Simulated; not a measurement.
# Zn2Na2O6B2, r2SCAN: a self-consistent calculation at fixed positions

Program: an electronic-structure code (development build), plane waves with its own PAW datasets. The cell is a known structure type with other elements put in, at an estimated volume. It was generated, and needn't be a real material.

## Input

Lengths are in Å, energies in eV and positions fractional. Keys for the starting density, mixing and convergence are left out.

```yaml
crystal:
  lattice:
    - [4.934887, 0.0, 0.0]
    - [2.467443, -4.331662, 0.0]
    - [0.916566, 0.0, -5.364278]
  atoms:
    - { symbol: Zn, position: [0.0, 0.0, 0.0] }
    - { symbol: Zn, position: [0.0, 0.0, 0.5] }
    - { symbol: Na, position: [0.336, 0.328, 0.75] }
    - { symbol: Na, position: [0.664, 0.672, 0.25] }
    - { symbol: O, position: [0.81533, 0.82252, 0.79396] }
    - { symbol: O, position: [0.36215, 0.82252, 0.70604] }
    - { symbol: O, position: [0.18467, 0.17748, 0.20604] }
    - { symbol: O, position: [0.63785, 0.17748, 0.29396] }
    - { symbol: O, position: [0.8206, 0.3588, 0.75] }
    - { symbol: O, position: [0.1794, 0.6412, 0.25] }
    - { symbol: B, position: [0.6698, 0.6604, 0.75] }
    - { symbol: B, position: [0.3302, 0.3396, 0.25] }
kpoints:
  mp_grid: { grid: [4, 4, 4], shift: [0.0, 0.0, 0.5] }
magnetization:
  spin_polarized: false
scf:
  occupations: { method: gaussian, width: 0.013 }
  lower_state_search: "off"
hamiltonian:
  pseudopotentials: { kind: paw }
  xc: r2scan
basis:
  ecutwfc: 500
```

## Result

- Free energy: -13362.3392 eV per cell, -1113.5283 eV per atom (its zero depends on the PAW datasets)
- Energy extrapolated to zero smearing: -13362.3392 eV per cell
- Valence electrons: 84
- k-points at the start of the run: 20
- Spin: not polarised

Electrons near each atom are the smooth valence density's integral over a sphere (radii in Å: Zn 1.40, Na 1.40, O 0.95, B 1.15). The spheres may overlap, only waves up to 11 Å⁻¹ are summed, and the values aren't ionic charges.

| Atom | Electrons |
|---|---|
| Zn 1 | 11.78 |
| Zn 2 | 11.78 |
| Na 3 | 8.38 |
| Na 4 | 8.38 |
| O 5 | 5.95 |
| O 6 | 5.95 |
| O 7 | 5.95 |
| O 8 | 5.95 |
| O 9 | 6.01 |
| O 10 | 6.01 |
| B 11 | 5.70 |
| B 12 | 5.70 |

Long-wave Fourier components of the smooth valence density, as the integral over the cell of the density times exp(-iG·r), in electrons:

| h k l | d, Å | Re | Im |
|---|---|---|---|
| 0 1 0 | 4.332 | 13.3 | 0.00 |
| 1 0 0 | 4.242 | 11.9 | 0.00 |
| 1 1 0 | 4.242 | 11.9 | 0.00 |
| 1 0 1 | 3.594 | 1.99 | 0.00 |
| 1 1 1 | 3.594 | -1.99 | 0.00 |
| 0 1 1 | 3.370 | 0.70 | 0.00 |
| 0 1 -1 | 3.370 | -0.70 | 0.00 |
| 1 0 -1 | 3.112 | 3.10 | 0.00 |
| 1 1 -1 | 3.112 | -3.10 | 0.00 |
| 0 0 2 | 2.682 | -21.8 | 0.00 |
| 1 2 0 | 2.483 | 21.3 | 0.00 |
| 1 -1 0 | 2.483 | 21.3 | 0.00 |
| 1 0 2 | 2.434 | 13.5 | 0.00 |
| 1 1 2 | 2.434 | 13.5 | 0.00 |

This state isn't known to be the ground state.
